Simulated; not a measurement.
# Pb4Se4, PBE: a self-consistent calculation at fixed positions

Program: an electronic-structure code (development build), plane waves with its own PAW datasets. The cell is disordered. It was generated, and needn't be a real material.

## Input

Lengths are in Å, energies in eV and positions fractional. Keys for the starting density, mixing and convergence are left out.

```yaml
crystal:
  lattice:
    - [4.892516, -0.449135, 1.000776]
    - [-0.623111, 6.827381, -0.342655]
    - [0.624073, 1.063283, 7.472218]
  atoms:
    - { symbol: Pb, position: [0.857551, 0.307115, 0.753548] }
    - { symbol: Pb, position: [0.546296, 0.833921, 0.145616] }
    - { symbol: Pb, position: [0.517909, 0.964994, 0.564619] }
    - { symbol: Pb, position: [0.507803, 0.499642, 0.498653] }
    - { symbol: Se, position: [0.334991, 0.491993, 0.931608] }
    - { symbol: Se, position: [0.180349, 0.049207, 0.949096] }
    - { symbol: Se, position: [0.153072, 0.115147, 0.333271] }
    - { symbol: Se, position: [0.76479, 0.288302, 0.17325] }
kpoints:
  mp_grid: { grid: [4, 3, 3], shift: [0.0, 0.5, 0.5] }
magnetization:
  spin_polarized: false
scf:
  occupations: { method: fermi_dirac }
  lower_state_search: "off"
hamiltonian:
  pseudopotentials: { kind: paw }
  xc: pbe
basis:
  ecutwfc: 420
```

## Result

- Free energy: -69501.3152 eV per cell, -8687.6644 eV per atom (its zero depends on the PAW datasets)
- Energy extrapolated to zero smearing: -69501.2203 eV per cell
- Valence electrons: 120
- k-points at the start of the run: 19
- Spin: not polarised

Electrons near each atom are the smooth valence density's integral over a sphere (radii in Å: Pb 1.40, Se 1.40). The spheres may overlap, only waves up to 11 Å⁻¹ are summed, and the values aren't ionic charges.

| Atom | Electrons |
|---|---|
| Pb 1 | 11.91 |
| Pb 2 | 11.87 |
| Pb 3 | 11.92 |
| Pb 4 | 11.94 |
| Se 5 | 14.78 |
| Se 6 | 14.82 |
| Se 7 | 14.77 |
| Se 8 | 14.78 |

Long-wave Fourier components of the smooth valence density, as its integral over the cell times exp(-iG·r), in electrons:

| h k l | d, Å | Re | Im |
|---|---|---|---|
| 0 0 1 | 7.231 | 11.3 | -7.81 |
| 0 1 0 | 6.676 | 8.32 | -27.4 |
| 0 1 1 | 5.288 | -3.78 | -14.5 |
| 1 0 0 | 4.719 | -16.5 | -8.69 |
| 1 0 1 | 4.600 | 14.6 | -8.37 |
| 0 1 -1 | 4.595 | -0.64 | 8.23 |
| 1 -1 0 | 4.323 | 4.63 | 11.8 |
| 1 -1 1 | 4.028 | -2.83 | -0.16 |
| 0 0 2 | 3.615 | 8.55 | 2.66 |
| 1 1 1 | 3.587 | -3.36 | 0.03 |
| 1 0 -1 | 3.518 | 3.31 | -9.66 |
| 1 1 0 | 3.509 | 15.2 | -31.6 |
| 1 -1 -1 | 3.458 | 2.41 | 8.28 |
| 0 1 2 | 3.384 | 6.16 | 11.7 |

This state isn't known to be the ground state.
